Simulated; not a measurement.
# AgP, PBE: a self-consistent calculation at fixed positions

Program: an electronic-structure code (development build), plane waves with its own PAW datasets. The cell is a known structure type with other elements put in, at an estimated volume. It was generated, and needn't be a real material.

## Input

Lengths are in Å, energies in eV and positions fractional. Keys for the starting density, mixing and convergence are left out.

```yaml
crystal:
  lattice:
    - [0.0, 3.606156, 0.0]
    - [3.606156, 0.0, 0.0]
    - [1.803078, 1.803078, -2.806514]
  atoms:
    - { symbol: Ag, position: [0.0, 0.0, 0.0] }
    - { symbol: P, position: [0.428, 0.428, 0.144] }
kpoints:
  mp_grid: { grid: [6, 6, 6], shift: [0.0, 0.0, 0.0] }
magnetization:
  spin_polarized: false
scf:
  occupations: { method: fermi_dirac }
  lower_state_search: "off"
hamiltonian:
  pseudopotentials: { kind: paw }
  xc: pbe
basis:
  ecutwfc: 420
```

## Result

- Free energy: -8345.2106 eV per cell, -4172.6053 eV per atom (its zero depends on the PAW datasets)
- Energy extrapolated to zero smearing: -8345.1902 eV per cell
- Valence electrons: 24
- k-points at the start of the run: 30
- Spin: not polarised

Electrons near each atom are the smooth valence density's integral over a sphere (radii in Å: Ag 1.40, P 1.39). The spheres may overlap, only waves up to 11 Å⁻¹ are summed, and the values aren't ionic charges.

| Atom | Electrons |
|---|---|
| Ag 1 | 18.20 |
| P 2 | 4.42 |

Long-wave Fourier components of the smooth valence density, as its integral over the cell times exp(-iG·r), in electrons:

| h k l | d, Å | Re | Im |
|---|---|---|---|
| 0 1 0 | 3.034 | 11.1 | -0.79 |
| 0 1 1 | 3.034 | 11.1 | 0.79 |
| 1 0 0 | 3.034 | 11.1 | -0.79 |
| 1 0 1 | 3.034 | 11.1 | 0.79 |
| 0 0 1 | 2.807 | 12.9 | -1.10 |
| 1 1 1 | 2.550 | 12.0 | 0.00 |
| 1 -1 0 | 2.550 | 12.0 | 0.00 |
| 1 1 0 | 1.887 | 7.77 | 0.12 |
| 1 1 2 | 1.887 | 7.77 | -0.12 |
| 1 -1 1 | 1.887 | 7.77 | -0.12 |
| 1 -1 -1 | 1.887 | 7.77 | 0.12 |
| 0 2 1 | 1.803 | 7.19 | 0.00 |
| 2 0 1 | 1.803 | 7.19 | 0.00 |
| 0 1 2 | 1.661 | 6.19 | -0.07 |

This state isn't known to be the ground state.
